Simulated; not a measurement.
# Au2Cd4, r2SCAN: a self-consistent calculation at fixed positions

Program: an electronic-structure code (development build), plane waves with its own PAW datasets. The cell is a known structure type with other elements put in, then strained and with its atoms displaced. It was generated, and needn't be a real material.

## Input

Lengths are in Å, energies in eV and positions fractional. Keys for the starting density, mixing and convergence are left out.

```yaml
crystal:
  lattice:
    - [0.146338, -0.055413, 5.269415]
    - [3.252518, -3.212336, 2.765486]
    - [3.547278, 3.653434, -2.575769]
  atoms:
    - { symbol: Au, position: [0.199067, 0.049353, 0.982819] }
    - { symbol: Au, position: [0.700636, 0.00014, 0.97844] }
    - { symbol: Cd, position: [0.697215, 0.487277, 0.874598] }
    - { symbol: Cd, position: [0.23535, 0.141176, 0.495392] }
    - { symbol: Cd, position: [0.37925, 0.467769, 0.188731] }
    - { symbol: Cd, position: [0.80227, 0.837195, 0.523928] }
kpoints:
  mp_grid: { grid: [5, 4, 4], shift: [0.5, 0.0, 0.0] }
magnetization:
  spin_polarized: false
scf:
  occupations: { method: fermi_dirac }
  lower_state_search: "off"
hamiltonian:
  pseudopotentials: { kind: paw }
  xc: r2scan
basis:
  ecutwfc: 500
```

## Result

- Free energy: -59398.3318 eV per cell, -9899.7220 eV per atom (its zero depends on the PAW datasets)
- Energy extrapolated to zero smearing: -59398.3023 eV per cell
- Valence electrons: 118
- k-points at the start of the run: 42
- Spin: not polarised

Electrons near each atom are the smooth valence density's integral over a sphere (radii in Å: Au 1.40, Cd 1.40). The spheres may overlap, only waves up to 11 Å⁻¹ are summed, and the values aren't ionic charges.

| Atom | Electrons |
|---|---|
| Au 1 | 18.22 |
| Au 2 | 18.18 |
| Cd 3 | 19.03 |
| Cd 4 | 18.85 |
| Cd 5 | 18.83 |
| Cd 6 | 18.82 |

Long-wave Fourier components of the smooth valence density, as its integral over the cell times exp(-iG·r), in electrons:

| h k l | d, Å | Re | Im |
|---|---|---|---|
| 0 0 1 | 5.123 | 16.1 | 2.21 |
| 0 1 0 | 4.495 | 16.0 | -7.98 |
| 1 1 0 | 4.271 | -10.6 | -1.17 |
| 1 1 -1 | 4.208 | 5.19 | -1.37 |
| 1 0 0 | 4.101 | -9.98 | 3.36 |
| 1 0 -1 | 4.038 | 9.48 | -0.21 |
| 0 1 -1 | 3.383 | -3.50 | -13.7 |
| 0 1 1 | 3.374 | -10.7 | -0.01 |
| 1 1 1 | 2.780 | 36.4 | -10.2 |
| 1 0 1 | 2.734 | -30.2 | 11.9 |
| 1 1 -2 | 2.728 | -46.5 | -8.56 |
| 1 0 -2 | 2.678 | 25.5 | 3.88 |
| 2 1 -1 | 2.631 | 24.5 | -12.6 |
| 1 2 0 | 2.589 | -40.4 | -0.88 |

This state isn't known to be the ground state.
